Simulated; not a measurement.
# NICa3, Hartree-Fock: a self-consistent calculation at fixed positions

Program: an electronic-structure code (development build), plane waves with its own PAW datasets. The cell is a known structure type with other elements put in, at an estimated volume. It was generated, and needn't be a real material.

## Input

Lengths are in Å, energies in eV and positions fractional. Keys for the starting density, mixing and convergence are left out.

```yaml
crystal:
  lattice:
    - [5.053366, 0.0, 0.0]
    - [0.0, 5.053366, 0.0]
    - [0.0, 0.0, 5.053366]
  atoms:
    - { symbol: "N", position: [0.5, 0.5, 0.5] }
    - { symbol: I, position: [0.0, 0.0, 0.0] }
    - { symbol: Ca, position: [0.0, 0.5, 0.5] }
    - { symbol: Ca, position: [0.5, 0.0, 0.5] }
    - { symbol: Ca, position: [0.5, 0.5, 0.0] }
kpoints:
  mp_grid: { grid: [2, 2, 2], shift: [0, 0, 0] }
magnetization:
  spin_polarized: false
scf:
  occupations: { method: gaussian, width: 0.0133 }
hamiltonian:
  pseudopotentials: { kind: paw }
  xc: hf
basis:
  ecutwfc: 420
```

## Result

The hybrid ran on the mesh above. Its free energy and density were then corrected to a 4×4×4 mesh, by adding the change that a PBE run showed between the two meshes.

- Free energy: -13226.5318 eV per cell, -2645.3064 eV per atom (its zero depends on the PAW datasets)
- Valence electrons: 52
- k-points at the start of the run: 4
- Spin: not polarised

Electrons near each atom are the smooth valence density's integral over a sphere (radii in Å: N 1.02, I 1.40, Ca 1.40). The spheres may overlap, only waves up to 11 Å⁻¹ are summed, and the values aren't ionic charges.

| Atom | Electrons |
|---|---|
| N 1 | 4.80 |
| I 2 | 15.08 |
| Ca 3 | 8.38 |
| Ca 4 | 8.38 |
| Ca 5 | 8.38 |

Long-wave Fourier components of the smooth valence density, as its integral over the cell times exp(-iG·r), in electrons:

| h k l | d, Å | Re | Im |
|---|---|---|---|
| 0 0 1 | 5.053 | 1.41 | 0.00 |
| 0 1 0 | 5.053 | 1.41 | 0.00 |
| 1 0 0 | 5.053 | 1.41 | 0.00 |
| 0 1 1 | 3.573 | 9.38 | 0.00 |
| 0 1 -1 | 3.573 | 9.38 | 0.00 |
| 1 0 1 | 3.573 | 9.38 | 0.00 |
| 1 0 -1 | 3.573 | 9.38 | 0.00 |
| 1 1 0 | 3.573 | 9.38 | 0.00 |
| 1 -1 0 | 3.573 | 9.38 | 0.00 |
| 1 1 1 | 2.918 | 22.4 | 0.00 |
| 1 1 -1 | 2.918 | 22.4 | 0.00 |
| 1 -1 1 | 2.918 | 22.4 | 0.00 |
| 1 -1 -1 | 2.918 | 22.4 | 0.00 |
| 0 0 2 | 2.527 | 26.1 | 0.00 |

This state isn't known to be the ground state.
